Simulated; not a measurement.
# Pt7PdNb4, PBE: a self-consistent calculation at fixed positions

Program: an electronic-structure code (development build), plane waves with its own PAW datasets. The cell is a crystal's, with a point defect. It was generated, and needn't be a real material.

## Input

Lengths are in Å, energies in eV and positions fractional. Keys for the starting density, mixing and convergence are left out.

```yaml
crystal:
  lattice:
    - [1.390239, -4.427693, 5.902338]
    - [1.368066, -4.389675, -1.935074]
    - [5.66748, 0.057299, 0.01572]
  atoms:
    - { symbol: Pt, position: [0.295349, 0.024565, 0.24232] }
    - { symbol: Pt, position: [0.332435, 0.018337, 0.632289] }
    - { symbol: Pt, position: [0.84923, 0.508571, 0.663716] }
    - { symbol: Pt, position: [0.837905, 0.486482, 0.174624] }
    - { symbol: Pd, position: [0.15359, 0.515772, 0.855368] }
    - { symbol: Pt, position: [0.15355, 0.46881, 0.390109] }
    - { symbol: Pt, position: [0.620765, 0.065036, 0.333789] }
    - { symbol: Pt, position: [0.688687, 0.976356, 0.765527] }
    - { symbol: Nb, position: [0.987105, 0.034081, 0.0256] }
    - { symbol: Nb, position: [0.98659, 0.998313, 0.486092] }
    - { symbol: Nb, position: [0.526405, 0.464148, 0.529568] }
    - { symbol: Nb, position: [0.487192, 0.562963, 0.024802] }
kpoints:
  mp_grid: { grid: [3, 4, 4], shift: [0.0, 0.0, 0.0] }
magnetization:
  spin_polarized: false
scf:
  occupations: { method: fermi_dirac }
  lower_state_search: "off"
hamiltonian:
  pseudopotentials: { kind: paw }
  xc: pbe
basis:
  ecutwfc: 420
```

## Result

- Free energy: -112844.5177 eV per cell, -9403.7098 eV per atom (its zero depends on the PAW datasets)
- Energy extrapolated to zero smearing: -112844.3792 eV per cell
- Valence electrons: 196
- k-points at the start of the run: 26
- Spin: not polarised

Electrons near each atom are the smooth valence density's integral over a sphere (radii in Å: Pt 1.40, Pd 1.40, Nb 1.40). The spheres may overlap, only waves up to 11 Å⁻¹ are summed, and the values aren't ionic charges.

| Atom | Electrons |
|---|---|
| Pt 1 | 17.50 |
| Pt 2 | 17.48 |
| Pt 3 | 17.30 |
| Pt 4 | 17.17 |
| Pd 5 | 17.40 |
| Pt 6 | 17.35 |
| Pt 7 | 17.39 |
| Pt 8 | 17.34 |
| Nb 9 | 11.40 |
| Nb 10 | 11.74 |
| Nb 11 | 11.56 |
| Nb 12 | 11.24 |

Long-wave Fourier components of the smooth valence density, as its integral over the cell times exp(-iG·r), in electrons:

| h k l | d, Å | Re | Im |
|---|---|---|---|
| 1 0 0 | 7.188 | 6.33 | -0.51 |
| 0 0 1 | 5.427 | -18.9 | -2.15 |
| 0 1 0 | 4.684 | -0.86 | -9.71 |
| 1 0 1 | 4.604 | 0.54 | 4.55 |
| 1 1 0 | 4.413 | -22.4 | -2.74 |
| 1 0 -1 | 4.101 | 12.7 | 1.02 |
| 1 1 1 | 4.041 | 0.39 | -8.71 |
| 0 1 1 | 4.029 | -22.0 | 3.64 |
| 2 0 0 | 3.594 | -12.4 | -3.43 |
| 1 -1 0 | 3.569 | -18.6 | -3.00 |
| 2 1 0 | 3.230 | -7.81 | 3.02 |
| 0 1 -1 | 3.203 | 0.41 | 12.5 |
| 2 0 1 | 3.177 | 2.36 | -2.10 |
| 2 1 1 | 3.169 | 6.35 | -3.63 |

This state isn't known to be the ground state.
